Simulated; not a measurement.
# Na3SO4FEuPb3, PBE: a self-consistent calculation at fixed positions

Program: an electronic-structure code (development build), plane waves with its own PAW datasets. The cell is a stack of two films. It was generated, and needn't be a real material.

## Input

Lengths are in Å, energies in eV and positions fractional. Keys for the starting density, mixing and convergence are left out.

```yaml
crystal:
  lattice:
    - [5.009025, 0.016767, -0.037237]
    - [0.0613, -5.05275, 0.007914]
    - [-0.078868, -0.017996, 10.701306]
  atoms:
    - { symbol: Na, position: [0.840998, 0.866363, 0.389702] }
    - { symbol: Na, position: [0.360398, 0.88456, 0.152054] }
    - { symbol: Na, position: [0.869062, 0.393954, 0.168505] }
    - { symbol: S, position: [0.834317, 0.892593, 0.161241] }
    - { symbol: O, position: [0.673364, 0.081814, 0.087313] }
    - { symbol: O, position: [0.022554, 0.694134, 0.062059] }
    - { symbol: O, position: [0.699949, 0.707161, 0.238941] }
    - { symbol: O, position: [0.977235, 0.033304, 0.24055] }
    - { symbol: F, position: [0.315771, 0.361953, 0.399265] }
    - { symbol: Eu, position: [0.789572, 0.137516, 0.859152] }
    - { symbol: Pb, position: [0.793825, 0.647428, 0.631256] }
    - { symbol: Pb, position: [0.269622, 0.655274, 0.885526] }
    - { symbol: Pb, position: [0.303655, 0.153513, 0.613239] }
kpoints:
  mp_grid: { grid: [4, 4, 2], shift: [0.0, 0.0, 0.5] }
magnetization:
  spin_polarized: false
scf:
  occupations: { method: fermi_dirac }
  lower_state_search: "off"
hamiltonian:
  pseudopotentials: { kind: paw }
  xc: pbe
basis:
  ecutwfc: 420
```

## Result

- Free energy: -52914.7680 eV per cell, -4070.3668 eV per atom (its zero depends on the PAW datasets)
- Energy extrapolated to zero smearing: -52914.2871 eV per cell
- Valence electrons: 123
- k-points at the start of the run: 16
- Spin: not polarised

Electrons near each atom are the smooth valence density's integral over a sphere (radii in Å: Na 1.40, S 1.32, O 0.95, F 0.96, Eu 1.40, Pb 1.40). The spheres may overlap, only waves up to 11 Å⁻¹ are summed, and the values aren't ionic charges.

| Atom | Electrons |
|---|---|
| Na 1 | 8.93 |
| Na 2 | 8.90 |
| Na 3 | 9.18 |
| S 4 | 10.74 |
| O 5 | 6.03 |
| O 6 | 5.72 |
| O 7 | 6.11 |
| O 8 | 6.29 |
| F 9 | 6.61 |
| Eu 10 | 14.70 |
| Pb 11 | 11.99 |
| Pb 12 | 12.04 |
| Pb 13 | 11.88 |

Long-wave Fourier components of the smooth valence density, as its integral over the cell times exp(-iG·r), in electrons:

| h k l | d, Å | Re | Im |
|---|---|---|---|
| 0 0 1 | 10.700 | 12.2 | -6.33 |
| 0 0 2 | 5.350 | -10.2 | -11.7 |
| 0 1 0 | 5.053 | 12.7 | 9.01 |
| 1 0 0 | 5.008 | 11.8 | 16.1 |
| 0 1 1 | 4.575 | 13.1 | -0.97 |
| 0 1 -1 | 4.563 | -4.10 | 11.6 |
| 1 0 -1 | 4.562 | -3.43 | 11.5 |
| 1 0 1 | 4.511 | 11.9 | -0.92 |
| 1 0 -2 | 3.684 | -7.89 | -12.3 |
| 0 1 2 | 3.680 | 0.28 | -3.06 |
| 0 1 -2 | 3.667 | -8.16 | 1.06 |
| 1 0 2 | 3.630 | -0.18 | -11.2 |
| 1 1 0 | 3.573 | -4.32 | 11.0 |
| 0 0 3 | 3.567 | -15.0 | 11.7 |

This state isn't known to be the ground state.
